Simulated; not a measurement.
# O2Na5SNi, r2SCAN: a self-consistent calculation at fixed positions

Program: an electronic-structure code (development build), plane waves with its own PAW datasets. The cell is strained, with displaced atoms. It was generated, and needn't be a real material.

## Input

Lengths are in Å, energies in eV and positions fractional. Keys for the starting density, mixing and convergence are left out.

```yaml
crystal:
  lattice:
    - [4.763558, -0.132924, 0.131023]
    - [-0.132924, 4.545598, 0.031485]
    - [0.232809, 0.055944, 7.949178]
  atoms:
    - { symbol: O, position: [0.997068, 0.998577, 0.209431] }
    - { symbol: O, position: [0.986877, 0.008905, 0.786184] }
    - { symbol: Na, position: [0.981994, 0.496185, 0.254595] }
    - { symbol: Na, position: [0.494613, 0.002151, 0.257212] }
    - { symbol: Na, position: [0.986323, 0.505422, 0.755857] }
    - { symbol: Na, position: [0.499074, 0.01779, 0.754237] }
    - { symbol: S, position: [0.502725, 0.515047, 0.505842] }
    - { symbol: Na, position: [0.006001, 0.007624, 0.490768] }
    - { symbol: Ni, position: [0.009261, 0.011504, 0.999924] }
kpoints:
  mp_grid: { grid: [4, 4, 3], shift: [0.5, 0.0, 0.5] }
magnetization:
  spin_polarized: false
scf:
  occupations: { method: methfessel_paxton, width: 0.0148 }
  lower_state_search: "off"
hamiltonian:
  pseudopotentials: { kind: paw }
  xc: r2scan
basis:
  ecutwfc: 500
```

## Result

- Free energy: -15336.3924 eV per cell, -1704.0436 eV per atom (its zero depends on the PAW datasets)
- Energy extrapolated to zero smearing: -15336.3921 eV per cell
- Valence electrons: 81
- k-points at the start of the run: 24
- Spin: not polarised

Electrons near each atom are the smooth valence density's integral over a sphere (radii in Å: O 0.95, Na 1.40, S 1.32, Ni 1.38). The spheres may overlap, only waves up to 11 Å⁻¹ are summed, and the values aren't ionic charges.

| Atom | Electrons |
|---|---|
| O 1 | 5.77 |
| O 2 | 5.73 |
| Na 3 | 8.37 |
| Na 4 | 8.30 |
| Na 5 | 8.37 |
| Na 6 | 8.31 |
| S 7 | 5.25 |
| Na 8 | 8.35 |
| Ni 9 | 18.83 |

Long-wave Fourier components of the smooth valence density, as its integral over the cell times exp(-iG·r), in electrons:

| h k l | d, Å | Re | Im |
|---|---|---|---|
| 0 0 1 | 7.939 | 5.97 | -0.21 |
| 1 0 0 | 4.752 | 30.0 | 0.63 |
| 0 1 0 | 4.540 | 29.8 | -2.22 |
| 1 0 1 | 4.184 | 14.6 | -1.12 |
| 1 0 -1 | 3.978 | 14.9 | -0.05 |
| 0 0 2 | 3.970 | -12.2 | 2.34 |
| 0 1 1 | 3.969 | 14.7 | -1.75 |
| 0 1 -1 | 3.913 | 13.4 | -0.63 |
| 1 -1 0 | 3.381 | 6.49 | -1.35 |
| 1 1 0 | 3.192 | 5.78 | -3.18 |
| 1 -1 1 | 3.144 | 6.49 | -0.20 |
| 1 0 2 | 3.136 | 9.16 | -1.86 |
| 1 -1 -1 | 3.079 | 6.31 | 0.30 |
| 1 1 1 | 3.014 | 4.90 | -1.09 |

This state isn't known to be the ground state.
